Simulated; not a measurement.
# O8PrCu4Ba2, PBEsol: a self-consistent calculation at fixed positions

Program: an electronic-structure code (development build), plane waves with its own PAW datasets. The cell matches entry 1522263 of the Crystallography Open Database, at 0.999 times its volume per atom.

## Input

Lengths are in Å, energies in eV and positions fractional. Keys for the starting density, mixing and convergence are left out.

```yaml
crystal:
  lattice:
    - [-3.88201555, 0.0, 0.0]
    - [0.0, -1.95049366, 13.64058121]
    - [0.0, 1.95049366, 13.64058121]
  atoms:
    - { symbol: O, position: [0.5, 0.0552, 0.0552] }
    - { symbol: O, position: [0.5, 0.9448, 0.9448] }
    - { symbol: Pr, position: [0.5, 0.5, 0.5] }
    - { symbol: Cu, position: [0.0, 0.21338, 0.21338] }
    - { symbol: Cu, position: [0.0, 0.78662, 0.78662] }
    - { symbol: Cu, position: [0.0, 0.06426, 0.06426] }
    - { symbol: Cu, position: [0.0, 0.93574, 0.93574] }
    - { symbol: O, position: [0.0, 0.7179, 0.7179] }
    - { symbol: O, position: [0.0, 0.2821, 0.2821] }
    - { symbol: O, position: [0.0, 0.5549, 0.5549] }
    - { symbol: O, position: [0.0, 0.4451, 0.4451] }
    - { symbol: O, position: [0.0, 0.1461, 0.1461] }
    - { symbol: O, position: [0.0, 0.8539, 0.8539] }
    - { symbol: Ba, position: [0.5, 0.63625, 0.63625] }
    - { symbol: Ba, position: [0.5, 0.36375, 0.36375] }
kpoints:
  mp_grid: { grid: [5, 5, 5], shift: [0.5, 0.5, 0.5] }
magnetization:
  spin_polarized: false
scf:
  occupations: { method: cold, width: 0.1819 }
  lower_state_search: "off"
hamiltonian:
  pseudopotentials: { kind: paw }
  xc: pbesol
basis:
  ecutwfc: 420
```

## Result

- Free energy: -49413.8204 eV per cell, -3294.2547 eV per atom (its zero depends on the PAW datasets)
- Energy extrapolated to zero smearing: -49413.7718 eV per cell
- Valence electrons: 157
- k-points at the start of the run: 27
- Spin: not polarised

Electrons near each atom are the smooth valence density's integral over a sphere (radii in Å: O 0.95, Pr 1.40, Cu 1.40, Ba 1.40). The spheres may overlap, only waves up to 11 Å⁻¹ are summed, and the values aren't ionic charges.

| Atom | Electrons |
|---|---|
| O 1 | 5.64 |
| O 2 | 5.64 |
| Pr 3 | 10.41 |
| Cu 4 | 19.37 |
| Cu 5 | 19.37 |
| Cu 6 | 19.14 |
| Cu 7 | 19.14 |
| O 8 | 5.61 |
| O 9 | 5.61 |
| O 10 | 5.65 |
| O 11 | 5.65 |
| O 12 | 5.62 |
| O 13 | 5.62 |
| Ba 14 | 7.38 |
| Ba 15 | 7.38 |

Long-wave Fourier components of the smooth valence density, as its integral over the cell times exp(-iG·r), in electrons:

| h k l | d, Å | Re | Im |
|---|---|---|---|
| 0 1 1 | 13.641 | 6.29 | 0.00 |
| 0 2 2 | 6.820 | 17.8 | 0.00 |
| 0 3 3 | 4.547 | -24.1 | 0.00 |
| 1 0 0 | 3.882 | 66.4 | 0.00 |
| 0 1 0 | 3.862 | 26.5 | 0.00 |
| 0 0 1 | 3.862 | 26.5 | 0.00 |
| 1 1 1 | 3.734 | -24.0 | 0.00 |
| 1 -1 -1 | 3.734 | -24.0 | 0.00 |
| 0 2 1 | 3.585 | -11.7 | 0.00 |
| 0 1 2 | 3.585 | -11.7 | 0.00 |
| 0 4 4 | 3.410 | -38.1 | 0.00 |
| 1 2 2 | 3.374 | 16.8 | 0.00 |
| 1 -2 -2 | 3.374 | 16.8 | 0.00 |
| 0 3 2 | 3.173 | 2.26 | 0.00 |

This state isn't known to be the ground state.
